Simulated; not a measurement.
# Tl3AsS3, r2SCAN: a self-consistent calculation at fixed positions

Program: an electronic-structure code (development build), plane waves with its own PAW datasets. The cell is strained, with displaced atoms. It was generated, and needn't be a real material.

## Input

Lengths are in Å, energies in eV and positions fractional. Keys for the starting density, mixing and convergence are left out.

```yaml
crystal:
  lattice:
    - [5.821539, -0.038648, -0.116078]
    - [-1.629106, 5.869953, -0.028801]
    - [-1.681383, -2.250869, 5.386045]
  atoms:
    - { symbol: Tl, position: [0.985607, 0.957224, 0.58069] }
    - { symbol: Tl, position: [0.599025, 0.97416, 0.966919] }
    - { symbol: Tl, position: [0.986658, 0.583842, 0.992212] }
    - { symbol: As, position: [0.425201, 0.431344, 0.4704] }
    - { symbol: S, position: [0.454305, 0.448706, 0.078515] }
    - { symbol: S, position: [0.033142, 0.425642, 0.411058] }
    - { symbol: S, position: [0.446759, 0.065417, 0.442752] }
kpoints:
  mp_grid: { grid: [4, 4, 4], shift: [0.0, 0.0, 0.5] }
magnetization:
  spin_polarized: false
scf:
  occupations: { method: fermi_dirac }
  lower_state_search: "off"
hamiltonian:
  pseudopotentials: { kind: paw }
  xc: r2scan
basis:
  ecutwfc: 500
```

## Result

- Free energy: -41960.1465 eV per cell, -5994.3066 eV per atom (its zero depends on the PAW datasets)
- Energy extrapolated to zero smearing: -41960.1457 eV per cell
- Valence electrons: 72
- k-points at the start of the run: 32
- Spin: not polarised

Electrons near each atom are the smooth valence density's integral over a sphere (radii in Å: Tl 1.40, As 1.40, S 1.32). The spheres may overlap, only waves up to 11 Å⁻¹ are summed, and the values aren't ionic charges.

| Atom | Electrons |
|---|---|
| Tl 1 | 11.17 |
| Tl 2 | 11.17 |
| Tl 3 | 11.19 |
| As 4 | 14.15 |
| S 5 | 5.20 |
| S 6 | 5.36 |
| S 7 | 5.32 |

Long-wave Fourier components of the smooth valence density, as its integral over the cell times exp(-iG·r), in electrons:

| h k l | d, Å | Re | Im |
|---|---|---|---|
| 0 1 0 | 5.373 | -4.88 | -1.21 |
| 0 0 1 | 5.327 | -5.45 | -1.03 |
| 1 0 0 | 5.128 | -3.67 | -1.79 |
| 0 1 -1 | 4.880 | 4.81 | 0.51 |
| 1 0 -1 | 4.777 | 5.12 | 5.34 |
| 1 -1 0 | 4.749 | 4.85 | -0.36 |
| 1 -1 -1 | 3.580 | -22.6 | 0.97 |
| 1 1 -1 | 3.560 | -19.3 | -3.85 |
| 1 -1 1 | 3.511 | -22.2 | 3.04 |
| 0 1 1 | 3.198 | -2.77 | 16.9 |
| 1 1 0 | 3.147 | -3.24 | 17.9 |
| 1 0 1 | 3.120 | -1.28 | 14.3 |
| 0 2 -1 | 2.911 | -3.59 | -13.4 |
| 0 1 -2 | 2.889 | -8.32 | 4.83 |

This state isn't known to be the ground state.
